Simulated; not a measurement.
# CoHo, PBE: a self-consistent calculation at fixed positions

Program: an electronic-structure code (development build), plane waves with its own PAW datasets. The cell is a known structure type with other elements put in, then strained and with its atoms displaced. It was generated, and needn't be a real material.

## Input

Lengths are in Å, energies in eV and positions fractional. Keys for the starting density, mixing and convergence are left out.

```yaml
crystal:
  lattice:
    - [3.01647, 0.008212, 0.004052]
    - [0.008212, 2.969173, 0.000413]
    - [0.004263, 0.000434, 3.107653]
  atoms:
    - { symbol: Co, position: [0.51283, 0.431035, 0.506525] }
    - { symbol: Ho, position: [0.986635, 0.015864, 0.01961] }
kpoints:
  mp_grid: { grid: [6, 6, 6], shift: [0.5, 0.5, 0.5] }
magnetization:
  spin_polarized: false
scf:
  occupations: { method: fermi_dirac }
  lower_state_search: "off"
hamiltonian:
  pseudopotentials: { kind: paw }
  xc: pbe
basis:
  ecutwfc: 420
```

## Result

- Free energy: -16442.1466 eV per cell, -8221.0733 eV per atom (its zero depends on the PAW datasets)
- Energy extrapolated to zero smearing: -16441.8710 eV per cell
- Valence electrons: 38
- k-points at the start of the run: 108
- Spin: not polarised

Electrons near each atom are the smooth valence density's integral over a sphere (radii in Å: Co 1.39, Ho 1.40). The spheres may overlap, only waves up to 11 Å⁻¹ are summed, and the values aren't ionic charges.

| Atom | Electrons |
|---|---|
| Co 1 | 17.14 |
| Ho 2 | 19.65 |

Long-wave Fourier components of the smooth valence density, as its integral over the cell times exp(-iG·r), in electrons:

| h k l | d, Å | Re | Im |
|---|---|---|---|
| 0 0 1 | 3.108 | 0.95 | -1.19 |
| 1 0 0 | 3.016 | 0.95 | 2.18 |
| 0 1 0 | 2.969 | 2.03 | -6.66 |
| 1 0 1 | 2.167 | 20.4 | -1.64 |
| 1 0 -1 | 2.162 | 20.2 | 1.69 |
| 0 1 1 | 2.147 | 19.2 | 1.66 |
| 0 1 -1 | 2.147 | 19.2 | 4.88 |
| 1 1 0 | 2.122 | 19.4 | 3.32 |
| 1 -1 0 | 2.110 | 18.5 | -3.12 |
| 1 1 1 | 1.754 | -0.27 | -3.68 |
| 1 1 -1 | 1.751 | -0.01 | -2.39 |
| 1 -1 1 | 1.747 | 0.64 | 4.90 |
| 1 -1 -1 | 1.744 | -0.05 | 6.18 |
| 0 0 2 | 1.554 | 13.5 | -2.15 |

This state isn't known to be the ground state.
